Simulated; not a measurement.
# O4Cu2Rb2Na4, a composed functional: a self-consistent calculation at fixed positions

Program: an electronic-structure code (development build), plane waves with its own PAW datasets. The cell is a known structure type with other elements put in, then strained and with its atoms displaced. It was generated, and needn't be a real material.

## Input

Lengths are in Å, energies in eV and positions fractional. Keys for the starting density, mixing and convergence are left out.

```yaml
crystal:
  lattice:
    - [9.67006, -0.108453, 0.184692]
    - [-0.06107, 5.782473, 0.152923]
    - [0.076023, 0.111784, 4.190013]
  atoms:
    - { symbol: O, position: [0.642882, 0.272792, 0.462396] }
    - { symbol: O, position: [0.364948, 0.73752, 0.50193] }
    - { symbol: O, position: [0.15474, 0.229309, 0.008605] }
    - { symbol: O, position: [0.854985, 0.759172, 0.058364] }
    - { symbol: Cu, position: [0.480328, 0.525675, 0.511336] }
    - { symbol: Cu, position: [0.977363, 0.968751, 0.043074] }
    - { symbol: Rb, position: [0.505742, 0.006603, 0.996242] }
    - { symbol: Rb, position: [0.996985, 0.515194, 0.526219] }
    - { symbol: Na, position: [0.73617, 0.380562, 0.021714] }
    - { symbol: Na, position: [0.24874, 0.571383, 0.981794] }
    - { symbol: Na, position: [0.241285, 0.070119, 0.541691] }
    - { symbol: Na, position: [0.750729, 0.943351, 0.53645] }
kpoints:
  mp_grid: { grid: [2, 3, 4], shift: [0.5, 0.0, 0.0] }
magnetization:
  spin_polarized: false
scf:
  occupations: { method: fermi_dirac }
  lower_state_search: "off"
hamiltonian:
  pseudopotentials: { kind: paw }
  xc: { exchange: r2scan, correlation: pbe }
basis:
  ecutwfc: 500
```

## Result

- Free energy: -28046.6378 eV per cell, -2337.2198 eV per atom (its zero depends on the PAW datasets)
- Energy extrapolated to zero smearing: -28046.6378 eV per cell
- Valence electrons: 116
- k-points at the start of the run: 12
- Spin: not polarised

Electrons near each atom are the smooth valence density's integral over a sphere (radii in Å: O 0.95, Cu 1.40, Rb 1.40, Na 1.40). The spheres may overlap, only waves up to 11 Å⁻¹ are summed, and the values aren't ionic charges.

| Atom | Electrons |
|---|---|
| O 1 | 5.59 |
| O 2 | 5.73 |
| O 3 | 5.54 |
| O 4 | 5.72 |
| Cu 5 | 19.08 |
| Cu 6 | 19.07 |
| Rb 7 | 7.50 |
| Rb 8 | 7.50 |
| Na 9 | 8.41 |
| Na 10 | 8.37 |
| Na 11 | 8.30 |
| Na 12 | 8.34 |

Long-wave Fourier components of the smooth valence density, as the integral over the cell of the density times exp(-iG·r), in electrons:

| h k l | d, Å | Re | Im |
|---|---|---|---|
| 1 0 0 | 9.663 | -0.89 | 0.72 |
| 0 1 0 | 5.775 | 1.39 | 3.88 |
| 1 -1 0 | 5.009 | 20.6 | 3.66 |
| 1 1 0 | 4.907 | 24.5 | 7.27 |
| 2 0 0 | 4.832 | 9.20 | 6.63 |
| 0 0 1 | 4.183 | -0.39 | -2.13 |
| 1 0 1 | 3.893 | 37.0 | -1.46 |
| 1 0 -1 | 3.787 | 26.8 | 8.45 |
| 2 -1 0 | 3.749 | 21.1 | -8.82 |
| 2 1 0 | 3.664 | -24.6 | 9.35 |
| 0 1 1 | 3.478 | 17.6 | -4.58 |
| 0 1 -1 | 3.305 | 16.7 | 0.75 |
| 1 1 1 | 3.291 | -1.93 | 2.55 |
| 1 -1 -1 | 3.254 | 5.47 | -1.41 |

This state isn't known to be the ground state.
